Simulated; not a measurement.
# Pb6Sr4, r2SCAN0: a self-consistent calculation at fixed positions

Program: an electronic-structure code (development build), plane waves with its own PAW datasets. The cell is strained, with displaced atoms. It was generated, and needn't be a real material.

## Input

Lengths are in Å, energies in eV and positions fractional. Keys for the starting density, mixing and convergence are left out.

```yaml
crystal:
  lattice:
    - [8.467676, 0.055581, 0.054538]
    - [0.055581, 8.433647, -0.058013]
    - [0.031829, -0.033856, 4.934472]
  atoms:
    - { symbol: Pb, position: [0.365873, 0.865664, 0.491732] }
    - { symbol: Pb, position: [0.105482, 0.343333, 0.550623] }
    - { symbol: Pb, position: [0.644305, 0.109613, 0.521405] }
    - { symbol: Pb, position: [0.875366, 0.670879, 0.574081] }
    - { symbol: Pb, position: [0.05207, 0.986793, 0.4282] }
    - { symbol: Pb, position: [0.502528, 0.445617, 0.527683] }
    - { symbol: Sr, position: [0.208812, 0.633187, 0.003219] }
    - { symbol: Sr, position: [0.31608, 0.207086, 0.959325] }
    - { symbol: Sr, position: [0.805126, 0.302029, 0.006281] }
    - { symbol: Sr, position: [0.671007, 0.787348, 0.963274] }
kpoints:
  mp_grid: { grid: [1, 1, 2], shift: [0, 0, 0] }
magnetization:
  spin_polarized: false
scf:
  occupations: { method: fermi_dirac }
hamiltonian:
  pseudopotentials: { kind: paw }
  xc: r2scan0
basis:
  ecutwfc: 500
```

## Result

The hybrid ran on the mesh above. Its free energy and density were then corrected to a 2×2×4 mesh, by adding the change that an r2SCAN run showed between the two meshes.

- Free energy: -85733.4683 eV per cell, -8573.3468 eV per atom (its zero depends on the PAW datasets)
- Valence electrons: 124
- k-points at the start of the run: 2
- Spin: not polarised

Electrons near each atom are the smooth valence density's integral over a sphere (radii in Å: Pb 1.40, Sr 1.40). The spheres may overlap, only waves up to 11 Å⁻¹ are summed, and the values aren't ionic charges.

| Atom | Electrons |
|---|---|
| Pb 1 | 12.13 |
| Pb 2 | 12.16 |
| Pb 3 | 12.12 |
| Pb 4 | 12.14 |
| Pb 5 | 12.04 |
| Pb 6 | 12.03 |
| Sr 7 | 7.97 |
| Sr 8 | 8.04 |
| Sr 9 | 7.98 |
| Sr 10 | 8.05 |

Long-wave Fourier components of the smooth valence density, as the integral over the cell of the density times exp(-iG·r), in electrons:

| h k l | d, Å | Re | Im |
|---|---|---|---|
| 1 0 0 | 8.467 | -0.44 | -2.78 |
| 0 1 0 | 8.432 | 1.58 | -2.93 |
| 1 1 0 | 6.015 | -3.32 | 1.47 |
| 1 -1 0 | 5.935 | -0.14 | -1.82 |
| 0 0 1 | 4.934 | -34.5 | 9.33 |
| 1 0 1 | 4.287 | -5.13 | -0.60 |
| 0 1 -1 | 4.284 | -8.54 | 8.51 |
| 1 0 -1 | 4.239 | 2.46 | 3.65 |
| 2 0 0 | 4.233 | -1.15 | -5.59 |
| 0 1 1 | 4.233 | -6.79 | -8.04 |
| 0 2 0 | 4.216 | -7.77 | 6.11 |
| 1 -1 1 | 3.830 | -3.50 | 7.58 |
| 1 1 -1 | 3.816 | -1.67 | 12.3 |
| 1 1 1 | 3.813 | -8.51 | -12.0 |

This state isn't known to be the ground state.
